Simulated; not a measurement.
# Li4P2Cu2, a composed functional: a self-consistent calculation at fixed positions

Program: an electronic-structure code (development build), plane waves with its own PAW datasets. The cell matches entry 1528022 of the Crystallography Open Database, at 0.993 times its volume per atom.

## Input

Lengths are in Å, energies in eV and positions fractional. Keys for the starting density, mixing and convergence are left out.

```yaml
crystal:
  lattice:
    - [2.017834, 3.494988, 0.0]
    - [-2.017834, 3.494988, 0.0]
    - [0.0, 0.0, 7.706179]
  atoms:
    - { symbol: Li, position: [0.3333, 0.3334, 0.58] }
    - { symbol: Li, position: [0.6667, 0.6666, 0.42] }
    - { symbol: Li, position: [0.3333, 0.3334, 0.88] }
    - { symbol: Li, position: [0.6667, 0.6666, 0.12] }
    - { symbol: P, position: [0.3333, 0.3334, 0.24] }
    - { symbol: P, position: [0.6667, 0.6666, 0.76] }
    - { symbol: Cu, position: [0.0, 0.0, 0.229] }
    - { symbol: Cu, position: [0.0, 0.0, 0.771] }
kpoints:
  mp_grid: { grid: [5, 5, 3], shift: [0.0, 0.0, 0.0] }
magnetization:
  spin_polarized: false
scf:
  occupations: { method: fermi_dirac }
  lower_state_search: "off"
hamiltonian:
  pseudopotentials: { kind: paw }
  xc:
    exchange: { pbe: { weight: 1.0, kappa: 0.632, mu: 0.1972 } }
    correlation: lda
basis:
  ecutwfc: 420
```

## Result

- Free energy: -15653.0262 eV per cell, -1956.6283 eV per atom (its zero depends on the PAW datasets)
- Energy extrapolated to zero smearing: -15653.0117 eV per cell
- Valence electrons: 60
- k-points at the start of the run: 24
- Spin: not polarised

Electrons near each atom are the smooth valence density's integral over a sphere (radii in Å: Li 1.40, P 1.39, Cu 1.40). The spheres may overlap, only waves up to 11 Å⁻¹ are summed, and the values aren't ionic charges.

| Atom | Electrons |
|---|---|
| Li 1 | 2.80 |
| Li 2 | 2.80 |
| Li 3 | 3.07 |
| Li 4 | 3.07 |
| P 5 | 4.78 |
| P 6 | 4.78 |
| Cu 7 | 18.75 |
| Cu 8 | 18.75 |

Long-wave Fourier components of the smooth valence density, as the integral over the cell of the density times exp(-iG·r), in electrons:

| h k l | d, Å | Re | Im |
|---|---|---|---|
| 0 0 1 | 7.706 | 4.56 | 0.00 |
| 0 0 2 | 3.853 | -34.1 | 0.00 |
| 0 1 0 | 3.495 | 24.5 | 0.00 |
| 1 0 0 | 3.495 | 24.5 | 0.00 |
| 1 1 0 | 3.495 | 24.5 | 0.00 |
| 0 1 1 | 3.183 | 4.34 | 0.00 |
| 0 1 -1 | 3.183 | 3.83 | 0.00 |
| 1 0 1 | 3.183 | 4.34 | 0.00 |
| 1 0 -1 | 3.183 | 3.83 | 0.00 |
| 1 1 1 | 3.183 | 3.83 | 0.00 |
| 1 1 -1 | 3.183 | 4.34 | 0.00 |
| 0 1 2 | 2.589 | -25.7 | 0.00 |
| 0 1 -2 | 2.589 | -26.2 | 0.00 |
| 1 0 2 | 2.589 | -25.7 | 0.00 |

This state isn't known to be the ground state.
